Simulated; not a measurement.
# Eu2InZr, PBE: a self-consistent calculation at fixed positions

Program: an electronic-structure code (development build), plane waves with its own PAW datasets. The cell is disordered. It was generated, and needn't be a real material.

## Input

Lengths are in Å, energies in eV and positions fractional. Keys for the starting density, mixing and convergence are left out.

```yaml
crystal:
  lattice:
    - [4.688823, -0.55112, -0.18958]
    - [-0.215716, 4.74463, -0.518402]
    - [0.05145, 0.025689, 5.23721]
  atoms:
    - { symbol: Eu, position: [0.946606, 0.129581, 0.428723] }
    - { symbol: Eu, position: [0.006687, 0.591774, 0.992253] }
    - { symbol: In, position: [0.445475, 0.236281, 0.813869] }
    - { symbol: Zr, position: [0.39311, 0.696233, 0.513413] }
kpoints:
  mp_grid: { grid: [4, 4, 4], shift: [0.0, 0.5, 0.0] }
magnetization:
  spin_polarized: false
scf:
  occupations: { method: fermi_dirac }
  lower_state_search: "off"
hamiltonian:
  pseudopotentials: { kind: paw }
  xc: pbe
basis:
  ecutwfc: 420
```

## Result

- Free energy: -27300.3207 eV per cell, -6825.0802 eV per atom (its zero depends on the PAW datasets)
- Energy extrapolated to zero smearing: -27299.5297 eV per cell
- Valence electrons: 59
- k-points at the start of the run: 32
- Spin: not polarised

Electrons near each atom are the smooth valence density's integral over a sphere (radii in Å: Eu 1.40, In 1.40, Zr 1.40). The spheres may overlap, only waves up to 11 Å⁻¹ are summed, and the values aren't ionic charges.

| Atom | Electrons |
|---|---|
| Eu 1 | 14.88 |
| Eu 2 | 14.86 |
| In 3 | 11.70 |
| Zr 4 | 10.07 |

Long-wave Fourier components of the smooth valence density, as its integral over the cell times exp(-iG·r), in electrons:

| h k l | d, Å | Re | Im |
|---|---|---|---|
| 0 0 1 | 5.203 | -3.75 | 5.40 |
| 0 1 0 | 4.690 | -4.02 | -4.30 |
| 1 0 0 | 4.662 | 8.84 | -5.15 |
| 0 1 -1 | 3.692 | -17.5 | 6.56 |
| 1 -1 0 | 3.608 | -5.17 | 2.73 |
| 1 0 -1 | 3.558 | -0.84 | 11.4 |
| 1 0 1 | 3.392 | 8.07 | -12.0 |
| 0 1 1 | 3.307 | -9.25 | 0.12 |
| 1 1 0 | 3.069 | 2.49 | 5.06 |
| 1 -1 1 | 3.034 | 1.13 | -21.8 |
| 1 -1 -1 | 2.901 | -18.7 | -20.0 |
| 1 1 -1 | 2.772 | -12.4 | 20.2 |
| 0 0 2 | 2.602 | 13.8 | 11.2 |
| 1 1 1 | 2.531 | -24.9 | 7.31 |

This state isn't known to be the ground state.
